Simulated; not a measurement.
# AlPd, r2SCAN: a self-consistent calculation at fixed positions

Program: an electronic-structure code (development build), plane waves with its own PAW datasets. The cell is a known structure type with other elements put in, then strained and with its atoms displaced. It was generated, and needn't be a real material.

## Input

Lengths are in Å, energies in eV and positions fractional. Keys for the starting density, mixing and convergence are left out.

```yaml
crystal:
  lattice:
    - [2.868355, -0.011439, -0.028391]
    - [-0.011439, 2.884769, -0.01703]
    - [-0.028391, -0.01703, 2.851083]
  atoms:
    - { symbol: Al, position: [0.502402, 0.485368, 0.48934] }
    - { symbol: Pd, position: [0.944393, 0.032095, 0.992442] }
kpoints:
  mp_grid: { grid: [6, 6, 6], shift: [0.5, 0.0, 0.5] }
magnetization:
  spin_polarized: false
scf:
  occupations: { method: fermi_dirac }
  lower_state_search: "off"
hamiltonian:
  pseudopotentials: { kind: paw }
  xc: r2scan
basis:
  ecutwfc: 500
```

## Result

- Free energy: -7527.1218 eV per cell, -3763.5609 eV per atom (its zero depends on the PAW datasets)
- Energy extrapolated to zero smearing: -7527.1164 eV per cell
- Valence electrons: 21
- k-points at the start of the run: 108
- Spin: not polarised

Electrons near each atom are the smooth valence density's integral over a sphere (radii in Å: Al 1.40, Pd 1.40). The spheres may overlap, only waves up to 11 Å⁻¹ are summed, and the values aren't ionic charges.

| Atom | Electrons |
|---|---|
| Al 1 | 3.05 |
| Pd 2 | 18.04 |

Long-wave Fourier components of the smooth valence density, as its integral over the cell times exp(-iG·r), in electrons:

| h k l | d, Å | Re | Im |
|---|---|---|---|
| 0 1 0 | 2.885 | 10.6 | -2.35 |
| 1 0 0 | 2.868 | 10.1 | 3.91 |
| 0 0 1 | 2.850 | 10.8 | 0.50 |
| 1 0 -1 | 2.042 | 7.11 | 2.26 |
| 1 -1 0 | 2.042 | 6.33 | 3.98 |
| 0 1 -1 | 2.040 | 7.22 | -1.87 |
| 1 1 0 | 2.026 | 7.29 | 1.09 |
| 0 1 1 | 2.015 | 7.21 | -1.16 |
| 1 0 1 | 2.002 | 6.63 | 2.83 |
| 1 1 -1 | 1.669 | 5.50 | 0.54 |
| 1 -1 -1 | 1.665 | 4.84 | 2.54 |
| 1 -1 1 | 1.656 | 4.53 | 2.96 |
| 1 1 1 | 1.634 | 5.19 | 1.02 |
| 0 2 0 | 1.442 | 3.37 | -1.51 |

This state isn't known to be the ground state.
